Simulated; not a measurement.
# SO2Sm2, PBE: a self-consistent calculation at fixed positions

Program: an electronic-structure code (development build), plane waves with its own PAW datasets. The cell matches entry 4124660 of the Crystallography Open Database, at 0.994 times its volume per atom.

## Input

Lengths are in Å, energies in eV and positions fractional. Keys for the starting density, mixing and convergence are left out.

```yaml
crystal:
  lattice:
    - [3.88587697, 0.0, 0.0]
    - [-1.94293848, 3.36526487, 0.0]
    - [0.0, 0.0, 6.70402106]
  atoms:
    - { symbol: S, position: [0.0, 0.0, 0.0] }
    - { symbol: O, position: [0.3333, 0.6667, 0.64] }
    - { symbol: O, position: [0.6667, 0.3333, 0.36] }
    - { symbol: Sm, position: [0.3333, 0.6667, 0.29], spin: 5.0 }
    - { symbol: Sm, position: [0.6667, 0.3333, 0.71], spin: 5.0 }
kpoints:
  mp_grid: { grid: [5, 5, 3], shift: [0.0, 0.0, 0.0] }
magnetization:
  spin_polarized: true
scf:
  occupations: { method: gaussian, width: 0.0808 }
hamiltonian:
  pseudopotentials: { kind: paw }
  xc: pbe
basis:
  ecutwfc: 420
```

## Result

- Free energy: -18534.6750 eV per cell, -3706.9350 eV per atom (its zero depends on the PAW datasets)
- Energy extrapolated to zero smearing: -18534.6513 eV per cell
- Valence electrons: 50
- k-points at the start of the run: 38 (the crystal's symmetry wasn't imposed)
- Spin: collinear
- Total spin moment of the cell: about 10.0 μB

Electrons near each atom are the smooth valence density's integral over a sphere (radii in Å: S 1.32, O 0.95, Sm 1.40). The spheres may overlap, only waves up to 11 Å⁻¹ are summed, and the values aren't ionic charges. The spin moments are the program's own, from other spheres that don't overlap.

| Atom | Electrons | Spin moment, μB |
|---|---|---|
| S 1 | 5.35 | -0.20 |
| O 2 | 5.70 | -0.12 |
| O 3 | 5.70 | -0.12 |
| Sm 4 | 13.79 | 4.98 |
| Sm 5 | 13.79 | 4.98 |

Long-wave Fourier components of the smooth valence density, as its integral over the cell times exp(-iG·r), in electrons:

| h k l | d, Å | Re | Im |
|---|---|---|---|
| 0 0 1 | 6.704 | -8.89 | 0.00 |
| 1 0 0 | 3.365 | -11.3 | 0.00 |
| 1 -1 0 | 3.365 | -11.4 | 0.00 |
| 0 1 0 | 3.365 | -11.3 | 0.00 |
| 0 0 2 | 3.352 | -15.4 | 0.00 |
| 1 0 1 | 3.008 | -0.69 | 0.00 |
| 1 0 -1 | 3.008 | 16.3 | 0.00 |
| 1 -1 1 | 3.008 | 16.3 | 0.00 |
| 1 -1 -1 | 3.008 | -0.68 | 0.00 |
| 0 1 1 | 3.008 | 16.3 | 0.00 |
| 0 1 -1 | 3.008 | -0.69 | 0.00 |
| 1 0 2 | 2.375 | 7.26 | -0.01 |
| 1 0 -2 | 2.375 | 8.83 | 0.00 |
| 1 -1 2 | 2.375 | 8.83 | 0.00 |

This state isn't known to be the ground state. An open f shell has many self-consistent states, and a run often ends in a higher one.
